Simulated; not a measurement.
# Be, RPBE: a self-consistent calculation at fixed positions

Program: an electronic-structure code (development build), plane waves with its own PAW datasets. The cell is a known structure type with other elements put in, at an estimated volume. It was generated, and needn't be a real material.

## Input

Lengths are in Å, energies in eV and positions fractional. Keys for the starting density, mixing and convergence are left out.

```yaml
crystal:
  lattice:
    - [-1.359326, 1.359326, 1.119201]
    - [1.359326, -1.359326, 1.119201]
    - [1.359326, 1.359326, -1.119201]
  atoms:
    - { symbol: Be, position: [0.0, 0.0, 0.0] }
kpoints:
  mp_grid: { grid: [10, 10, 9], shift: [0.5, 0.5, 0.5] }
magnetization:
  spin_polarized: false
scf:
  occupations: { method: fermi_dirac }
  lower_state_search: "off"
hamiltonian:
  pseudopotentials: { kind: paw }
  xc: rpbe
basis:
  ecutwfc: 420
```

## Result

- Free energy: -93.5309 eV per cell, -93.5309 eV per atom (its zero depends on the PAW datasets)
- Energy extrapolated to zero smearing: -93.5277 eV per cell
- Valence electrons: 2
- k-points at the start of the run: 250
- Spin: not polarised

Electrons near each atom are the smooth valence density's integral over a sphere (radii in Å: Be 1.31). The spheres may overlap, only waves up to 11 Å⁻¹ are summed, and the values aren't ionic charges.

| Atom | Electrons |
|---|---|
| Be 1 | 2.29 |

Long-wave Fourier components of the smooth valence density, as its integral over the cell times exp(-iG·r), in electrons:

| h k l | d, Å | Re | Im |
|---|---|---|---|
| 0 0 1 | 1.922 | 0.03 | 0.00 |
| 1 -1 0 | 1.922 | 0.02 | 0.00 |
| 0 1 0 | 1.728 | -0.06 | 0.00 |
| 0 1 -1 | 1.728 | -0.06 | 0.00 |
| 1 0 0 | 1.728 | -0.06 | 0.00 |
| 1 0 -1 | 1.728 | -0.06 | 0.00 |
| 1 -1 1 | 1.359 | -0.04 | 0.00 |
| 1 -1 -1 | 1.359 | -0.04 | 0.00 |
| 1 1 -1 | 1.119 | -0.03 | 0.00 |
| 2 -1 -1 | 1.068 | -0.02 | 0.00 |
| 2 -1 0 | 1.068 | -0.02 | 0.00 |
| 0 1 1 | 1.068 | -0.02 | 0.00 |
| 0 1 -2 | 1.068 | -0.02 | 0.00 |
| 1 0 1 | 1.068 | -0.02 | 0.00 |

This state isn't known to be the ground state.
